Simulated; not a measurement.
# LuKSe2, PBE with spin-orbit coupling: a self-consistent calculation at fixed positions

Program: an electronic-structure code (development build), plane waves with its own PAW datasets. The cell is a known structure type with other elements put in, at an estimated volume. It was generated, and needn't be a real material.

## Input

Lengths are in Å, energies in eV and positions fractional. Keys for the starting density, mixing and convergence are left out.

```yaml
crystal:
  lattice:
    - [4.05775, 0.0, 0.0]
    - [-2.028875, 3.514121, 0.0]
    - [-2.028875, 1.171374, 7.491096]
  atoms:
    - { symbol: Lu, position: [0.5, 0.5, 0.5] }
    - { symbol: K, position: [0.0, 0.0, 0.0] }
    - { symbol: Se, position: [0.23369, 0.76631, 0.70107] }
    - { symbol: Se, position: [0.76631, 0.23369, 0.29893] }
kpoints:
  mp_grid: { grid: [5, 5, 3], shift: [0.0, 0.0, 0.0] }
magnetization:
  noncollinear: true
  spin_orbit: true
scf:
  occupations: { method: fermi_dirac }
hamiltonian:
  pseudopotentials: { kind: paw_fr }
  xc: pbe
basis:
  ecutwfc: 420
```

## Result

- Free energy: -27232.6127 eV per cell, -6808.1532 eV per atom (its zero depends on the PAW datasets)
- Energy extrapolated to zero smearing: -27232.6127 eV per cell
- Valence electrons: 66
- k-points at the start of the run: 24
- Spin: spinor wavefunctions, with every site's spin moment under 0.01 μB

Electrons near each atom are the smooth valence density's integral over a sphere (radii in Å: Lu 1.40, K 1.40, Se 1.40). The spheres may overlap, only waves up to 11 Å⁻¹ are summed, and the values aren't ionic charges.

| Atom | Electrons |
|---|---|
| Lu 1 | 22.85 |
| K 2 | 7.89 |
| Se 3 | 15.17 |
| Se 4 | 15.17 |

Long-wave Fourier components of the smooth valence density, as its integral over the cell times exp(-iG·r), in electrons:

| h k l | d, Å | Re | Im |
|---|---|---|---|
| 0 0 1 | 7.491 | -24.3 | 0.00 |
| 0 0 2 | 3.745 | 4.78 | 0.00 |
| 1 0 0 | 3.472 | -10.3 | 0.00 |
| 1 -1 -1 | 3.472 | -10.3 | 0.00 |
| 0 1 0 | 3.472 | -10.3 | 0.00 |
| 1 0 -1 | 3.354 | 0.77 | 0.00 |
| 1 -1 0 | 3.354 | 0.77 | 0.00 |
| 0 1 1 | 3.354 | 0.77 | 0.00 |
| 1 0 1 | 2.979 | 42.1 | 0.00 |
| 1 -1 -2 | 2.979 | 42.1 | 0.00 |
| 0 1 -1 | 2.979 | 42.1 | 0.00 |
| 0 1 2 | 2.768 | -1.53 | 0.00 |
| 1 0 -2 | 2.768 | -1.53 | 0.00 |
| 1 -1 1 | 2.768 | -1.53 | 0.00 |

This state isn't known to be the ground state.
